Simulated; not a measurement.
# F8Ca2Zr2, PBE: a self-consistent calculation at fixed positions

Program: an electronic-structure code (development build), plane waves with its own PAW datasets. The cell is a known structure type with other elements put in, then strained and with its atoms displaced. It was generated, and needn't be a real material.

## Input

Lengths are in Å, energies in eV and positions fractional. Keys for the starting density, mixing and convergence are left out.

```yaml
crystal:
  lattice:
    - [0.108155, 5.908621, -0.048784]
    - [5.786209, 0.108155, -0.19736]
    - [3.13072, 3.053756, -5.676734]
  atoms:
    - { symbol: F, position: [0.815702, 0.319281, 0.72865] }
    - { symbol: F, position: [0.305428, 0.468957, 0.733139] }
    - { symbol: F, position: [0.445581, 0.95509, 0.729422] }
    - { symbol: F, position: [0.945383, 0.825545, 0.732003] }
    - { symbol: F, position: [0.673145, 0.547059, 0.291027] }
    - { symbol: F, position: [0.204849, 0.701468, 0.283739] }
    - { symbol: F, position: [0.042879, 0.191961, 0.257786] }
    - { symbol: F, position: [0.521231, 0.014706, 0.31161] }
    - { symbol: Ca, position: [0.253683, 0.264132, 0.488242] }
    - { symbol: Ca, position: [0.751313, 0.755708, 0.498862] }
    - { symbol: Zr, position: [0.479627, 0.991695, 0.019028] }
    - { symbol: Zr, position: [0.021979, 0.500139, 0.996701] }
kpoints:
  mp_grid: { grid: [4, 4, 3], shift: [0.5, 0.5, 0.0] }
magnetization:
  spin_polarized: false
scf:
  occupations: { method: fermi_dirac }
  lower_state_search: "off"
hamiltonian:
  pseudopotentials: { kind: paw }
  xc: pbe
basis:
  ecutwfc: 420
```

## Result

- Free energy: -18482.7423 eV per cell, -1540.2285 eV per atom (its zero depends on the PAW datasets)
- Energy extrapolated to zero smearing: -18482.6479 eV per cell
- Valence electrons: 100
- k-points at the start of the run: 24
- Spin: not polarised

Electrons near each atom are the smooth valence density's integral over a sphere (radii in Å: F 0.96, Ca 1.40, Zr 1.40). The spheres may overlap, only waves up to 11 Å⁻¹ are summed, and the values aren't ionic charges.

| Atom | Electrons |
|---|---|
| F 1 | 6.71 |
| F 2 | 6.75 |
| F 3 | 6.70 |
| F 4 | 6.71 |
| F 5 | 6.70 |
| F 6 | 6.80 |
| F 7 | 6.77 |
| F 8 | 6.71 |
| Ca 9 | 8.36 |
| Ca 10 | 8.36 |
| Zr 11 | 10.12 |
| Zr 12 | 10.20 |

Long-wave Fourier components of the smooth valence density, as its integral over the cell times exp(-iG·r), in electrons:

| h k l | d, Å | Re | Im |
|---|---|---|---|
| 0 0 1 | 5.544 | -6.18 | -0.86 |
| 0 1 1 | 5.267 | 0.00 | -2.30 |
| 1 0 1 | 5.244 | 0.81 | -0.37 |
| 1 0 0 | 5.181 | -1.24 | -3.81 |
| 0 1 0 | 4.987 | 0.32 | 2.35 |
| 1 1 1 | 4.205 | -12.1 | -0.02 |
| 1 -1 0 | 4.056 | -10.4 | 2.61 |
| 1 1 2 | 3.450 | -26.6 | 2.55 |
| 1 -1 -1 | 3.332 | -22.4 | 1.11 |
| 1 1 0 | 3.259 | -22.9 | -2.57 |
| 1 -1 1 | 3.217 | -20.9 | 0.05 |
| 0 1 2 | 3.211 | -1.68 | -2.01 |
| 1 0 2 | 3.154 | -0.65 | -2.33 |
| 1 0 -1 | 3.112 | 3.87 | -4.22 |

This state isn't known to be the ground state.
